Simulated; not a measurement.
# Cl6Cs2YTb, PBE: a self-consistent calculation at fixed positions

Program: an electronic-structure code (development build), plane waves with its own PAW datasets. The cell is disordered. It was generated, and needn't be a real material.

## Input

Lengths are in Å, energies in eV and positions fractional. Keys for the starting density, mixing and convergence are left out.

```yaml
crystal:
  lattice:
    - [6.856012, 0.598117, 0.173497]
    - [1.249611, 7.493467, -0.693438]
    - [-0.496583, -1.25272, 7.077639]
  atoms:
    - { symbol: Cl, position: [0.067032, 0.861654, 0.407489] }
    - { symbol: Cl, position: [0.182889, 0.126306, 0.330425] }
    - { symbol: Cl, position: [0.849024, 0.340388, 0.324224] }
    - { symbol: Cl, position: [0.270076, 0.355215, 0.626868] }
    - { symbol: Cl, position: [0.982243, 0.716123, 0.676719] }
    - { symbol: Cl, position: [0.197821, 0.154031, 0.820589] }
    - { symbol: Cs, position: [0.425897, 0.740787, 0.876948] }
    - { symbol: Cs, position: [0.587751, 0.797735, 0.399566] }
    - { symbol: "Y", position: [0.011283, 0.552581, 0.030009] }
    - { symbol: Tb, position: [0.761031, 0.231145, 0.694207] }
kpoints:
  mp_grid: { grid: [3, 3, 3], shift: [0.5, 0.0, 0.0] }
magnetization:
  spin_polarized: false
scf:
  occupations: { method: fermi_dirac }
  lower_state_search: "off"
hamiltonian:
  pseudopotentials: { kind: paw }
  xc: pbe
basis:
  ecutwfc: 420
```

## Result

- Free energy: -31613.0431 eV per cell, -3161.3043 eV per atom (its zero depends on the PAW datasets)
- Energy extrapolated to zero smearing: -31612.5037 eV per cell
- Valence electrons: 90
- k-points at the start of the run: 14
- Spin: not polarised

Electrons near each atom are the smooth valence density's integral over a sphere (radii in Å: Cl 1.28, Cs 1.40, Y 1.40, Tb 1.40). The spheres may overlap, only waves up to 11 Å⁻¹ are summed, and the values aren't ionic charges.

| Atom | Electrons |
|---|---|
| Cl 1 | 6.19 |
| Cl 2 | 6.23 |
| Cl 3 | 6.18 |
| Cl 4 | 6.22 |
| Cl 5 | 6.18 |
| Cl 6 | 6.23 |
| Cs 7 | 6.70 |
| Cs 8 | 6.70 |
| Y 9 | 8.62 |
| Tb 10 | 16.72 |

Long-wave Fourier components of the smooth valence density, as its integral over the cell times exp(-iG·r), in electrons:

| h k l | d, Å | Re | Im |
|---|---|---|---|
| 0 1 0 | 7.128 | -1.62 | -8.98 |
| 0 0 1 | 6.934 | -13.0 | 16.0 |
| 1 0 0 | 6.672 | 17.2 | 1.92 |
| 0 1 -1 | 5.799 | -20.7 | 8.65 |
| 1 1 0 | 5.584 | 2.51 | -9.09 |
| 1 1 -1 | 4.851 | 1.53 | -12.0 |
| 1 0 1 | 4.828 | -4.71 | -8.78 |
| 1 0 -1 | 4.788 | 3.99 | -3.71 |
| 0 1 1 | 4.419 | 2.35 | 4.50 |
| 1 -1 0 | 4.376 | -11.8 | -0.35 |
| 1 -1 1 | 4.019 | -9.03 | -5.93 |
| 1 1 1 | 3.976 | -17.0 | 6.85 |
| 0 2 -1 | 3.580 | 4.23 | 5.23 |
| 0 2 0 | 3.564 | -24.1 | -2.79 |

This state isn't known to be the ground state.
